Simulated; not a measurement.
# Sb6Zn8P2, PBE: a self-consistent calculation at fixed positions

Program: an electronic-structure code (development build), plane waves with its own PAW datasets. The cell is a known structure type with other elements put in, then strained and with its atoms displaced. It was generated, and needn't be a real material.

## Input

Lengths are in Å, energies in eV and positions fractional. Keys for the starting density, mixing and convergence are left out.

```yaml
crystal:
  lattice:
    - [4.406702, -0.032677, 0.067021]
    - [2.175047, 3.73747, 0.093099]
    - [0.353787, 0.363215, 22.705218]
  atoms:
    - { symbol: Sb, position: [0.692012, 0.674912, 0.751593] }
    - { symbol: Sb, position: [0.322455, 0.351453, 0.248619] }
    - { symbol: Sb, position: [0.667075, 0.669714, 0.084223] }
    - { symbol: Sb, position: [0.35376, 0.320559, 0.583756] }
    - { symbol: Sb, position: [0.681816, 0.670306, 0.41658] }
    - { symbol: Sb, position: [0.336569, 0.330205, 0.914185] }
    - { symbol: Zn, position: [0.666301, 0.679817, 0.614878] }
    - { symbol: Zn, position: [0.325551, 0.336887, 0.11333] }
    - { symbol: Zn, position: [0.638382, 0.66662, 0.885859] }
    - { symbol: Zn, position: [0.326913, 0.334858, 0.38777] }
    - { symbol: Zn, position: [0.670902, 0.657787, 0.194997] }
    - { symbol: Zn, position: [0.315882, 0.356192, 0.695505] }
    - { symbol: Zn, position: [0.663491, 0.66946, 0.308776] }
    - { symbol: Zn, position: [0.343544, 0.333521, 0.804211] }
    - { symbol: P, position: [0.009543, 0.005913, 0.996846] }
    - { symbol: P, position: [0.025565, 0.98193, 0.496314] }
kpoints:
  mp_grid: { grid: [5, 5, 1], shift: [0.5, 0.0, 0.5] }
magnetization:
  spin_polarized: false
scf:
  occupations: { method: fermi_dirac }
  lower_state_search: "off"
hamiltonian:
  pseudopotentials: { kind: paw }
  xc: pbe
basis:
  ecutwfc: 420
```

## Result

- Free energy: -66965.5601 eV per cell, -4185.3475 eV per atom (its zero depends on the PAW datasets)
- Energy extrapolated to zero smearing: -66965.4694 eV per cell
- Valence electrons: 196
- k-points at the start of the run: 13
- Spin: not polarised

Electrons near each atom are the smooth valence density's integral over a sphere (radii in Å: Sb 1.40, Zn 1.40, P 1.39). The spheres may overlap, only waves up to 11 Å⁻¹ are summed, and the values aren't ionic charges.

| Atom | Electrons |
|---|---|
| Sb 1 | 13.14 |
| Sb 2 | 13.12 |
| Sb 3 | 13.19 |
| Sb 4 | 13.18 |
| Sb 5 | 13.22 |
| Sb 6 | 13.21 |
| Zn 7 | 11.29 |
| Zn 8 | 11.28 |
| Zn 9 | 11.32 |
| Zn 10 | 11.30 |
| Zn 11 | 11.32 |
| Zn 12 | 11.32 |
| Zn 13 | 11.29 |
| Zn 14 | 11.37 |
| P 15 | 3.93 |
| P 16 | 3.96 |

Long-wave Fourier components of the smooth valence density, as its integral over the cell times exp(-iG·r), in electrons:

| h k l | d, Å | Re | Im |
|---|---|---|---|
| 0 0 1 | 22.688 | -0.16 | 0.46 |
| 0 0 2 | 11.344 | -20.2 | 0.87 |
| 0 0 3 | 7.563 | -1.14 | -1.36 |
| 0 0 4 | 5.672 | -27.1 | 0.68 |
| 0 0 5 | 4.538 | 0.90 | -0.11 |
| 1 0 0 | 3.825 | -62.7 | -0.34 |
| 0 0 6 | 3.781 | -54.5 | -0.15 |
| 1 0 1 | 3.778 | 7.57 | -2.62 |
| 1 1 0 | 3.773 | -64.5 | 1.94 |
| 1 0 -1 | 3.765 | -9.83 | 0.36 |
| 0 1 0 | 3.752 | -63.9 | 1.91 |
| 1 1 1 | 3.748 | -8.51 | -1.70 |
| 0 1 1 | 3.721 | 8.20 | 0.61 |
| 1 1 -1 | 3.696 | 12.8 | -1.39 |

This state isn't known to be the ground state.
